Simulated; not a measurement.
# Tl, a composed functional: a self-consistent calculation at fixed positions

Program: an electronic-structure code (development build), plane waves with its own PAW datasets. The system is an isolated atom, molecule or cluster in a periodic box.

## Input

Lengths are in Å, energies in eV and positions fractional. Keys for the starting density, mixing and convergence are left out.

```yaml
crystal:
  lattice:
    - [9.080677, 0.0, 0.0]
    - [0.0, 9.080677, 0.0]
    - [0.0, 0.0, 9.080677]
  atoms:
    - { symbol: Tl, position: [0.5, 0.5, 0.5], spin: 1.0 }
kpoints:
  mp_grid: { grid: [1, 1, 1], shift: [0, 0, 0] }
magnetization:
  spin_polarized: true
scf:
  occupations: { method: gaussian, width: 0.0547 }
hamiltonian:
  pseudopotentials: { kind: paw }
  xc:
    exchange: pbe
    correlation: pbe
    exx: { coeff: 0.156, omega: 0.188 }
basis:
  ecutwfc: 420
```

## Result

- Free energy: -11444.3162 eV per cell, -11444.3162 eV per atom (its zero depends on the PAW datasets)
- Energy extrapolated to zero smearing: -11444.3162 eV per cell
- Valence electrons: 13
- k-points at the start of the run: 1
- Spin: collinear
- Total spin moment of the cell: about 1.0 μB

Electrons near each atom are the smooth valence density's integral over a sphere (radii in Å: Tl 1.40). The spheres may overlap, only waves up to 11 Å⁻¹ are summed, and the values aren't ionic charges. The spin moments are the program's own, from other spheres that don't overlap.

| Atom | Electrons | Spin moment, μB |
|---|---|---|
| Tl 1 | 11.14 | 0.98 |

Long-wave Fourier components of the smooth valence density, as its integral over the cell times exp(-iG·r), in electrons:

| h k l | d, Å | Re | Im |
|---|---|---|---|
| 0 0 1 | 9.081 | -11.9 | 0.00 |
| 0 1 0 | 9.081 | -11.9 | 0.00 |
| 1 0 0 | 9.081 | -11.9 | 0.00 |
| 0 1 1 | 6.421 | 10.8 | 0.00 |
| 0 1 -1 | 6.421 | 11.2 | 0.00 |
| 1 0 1 | 6.421 | 10.8 | 0.00 |
| 1 0 -1 | 6.421 | 11.2 | 0.00 |
| 1 1 0 | 6.421 | 10.8 | 0.00 |
| 1 -1 0 | 6.421 | 11.2 | 0.00 |
| 1 1 1 | 5.243 | -9.82 | 0.00 |
| 1 1 -1 | 5.243 | -10.4 | 0.00 |
| 1 -1 1 | 5.243 | -10.4 | 0.00 |
| 1 -1 -1 | 5.243 | -10.4 | 0.00 |
| 0 0 2 | 4.540 | 9.54 | 0.00 |

This state isn't known to be the ground state.
